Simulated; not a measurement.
# Ir2Li2Sn8, PBE: a self-consistent calculation at fixed positions

Program: an electronic-structure code (development build), plane waves with its own PAW datasets. The cell matches entry 1529009 of the Crystallography Open Database, at 1.008 times its volume per atom.

## Input

Lengths are in Å, energies in eV and positions fractional. Keys for the starting density, mixing and convergence are left out.

```yaml
crystal:
  lattice:
    - [0.0, 6.57447, 0.0]
    - [6.57447, 0.0, 0.0]
    - [3.287235, 3.287235, -5.658725]
  atoms:
    - { symbol: Ir, position: [0.25, 0.25, 0.5] }
    - { symbol: Ir, position: [0.75, 0.75, 0.5] }
    - { symbol: Li, position: [0.0, 0.0, 0.0] }
    - { symbol: Li, position: [0.5, 0.5, 0.0] }
    - { symbol: Sn, position: [0.7095, 0.5245, 0.266] }
    - { symbol: Sn, position: [0.5245, 0.0245, 0.266] }
    - { symbol: Sn, position: [0.0245, 0.2095, 0.266] }
    - { symbol: Sn, position: [0.2095, 0.7095, 0.266] }
    - { symbol: Sn, position: [0.7905, 0.2905, 0.734] }
    - { symbol: Sn, position: [0.9755, 0.7905, 0.734] }
    - { symbol: Sn, position: [0.4755, 0.9755, 0.734] }
    - { symbol: Sn, position: [0.2905, 0.4755, 0.734] }
kpoints:
  mp_grid: { grid: [3, 3, 3], shift: [0.0, 0.0, 0.0] }
magnetization:
  spin_polarized: false
scf:
  occupations: { method: fermi_dirac }
  lower_state_search: "off"
hamiltonian:
  pseudopotentials: { kind: paw }
  xc: pbe
basis:
  ecutwfc: 420
```

## Result

- Free energy: -72477.2152 eV per cell, -6039.7679 eV per atom (its zero depends on the PAW datasets)
- Energy extrapolated to zero smearing: -72477.1782 eV per cell
- Valence electrons: 152
- k-points at the start of the run: 6
- Spin: not polarised

Electrons near each atom are the smooth valence density's integral over a sphere (radii in Å: Ir 1.40, Li 1.40, Sn 1.40). The spheres may overlap, only waves up to 11 Å⁻¹ are summed, and the values aren't ionic charges.

| Atom | Electrons |
|---|---|
| Ir 1 | 16.01 |
| Ir 2 | 16.01 |
| Li 3 | 2.90 |
| Li 4 | 2.90 |
| Sn 5 | 12.31 |
| Sn 6 | 12.31 |
| Sn 7 | 12.31 |
| Sn 8 | 12.31 |
| Sn 9 | 12.31 |
| Sn 10 | 12.31 |
| Sn 11 | 12.31 |
| Sn 12 | 12.31 |

Long-wave Fourier components of the smooth valence density, as its integral over the cell times exp(-iG·r), in electrons:

| h k l | d, Å | Re | Im |
|---|---|---|---|
| 0 0 1 | 5.659 | -33.4 | 0.00 |
| 1 1 1 | 4.649 | 5.54 | 0.00 |
| 1 -1 0 | 4.649 | 5.54 | 0.00 |
| 1 1 0 | 3.592 | -16.9 | 0.00 |
| 1 1 2 | 3.592 | -16.9 | 0.00 |
| 1 -1 1 | 3.592 | -16.9 | 0.00 |
| 1 -1 -1 | 3.592 | -16.9 | 0.00 |
| 0 2 1 | 3.287 | -2.08 | 0.00 |
| 2 0 1 | 3.287 | -2.08 | 0.00 |
| 1 2 1 | 2.846 | 32.0 | 0.00 |
| 1 2 2 | 2.846 | 32.0 | 0.00 |
| 1 -2 0 | 2.846 | -32.0 | 0.00 |
| 1 -2 -1 | 2.846 | -32.0 | 0.00 |
| 2 1 1 | 2.846 | -32.0 | 0.00 |

This state isn't known to be the ground state.
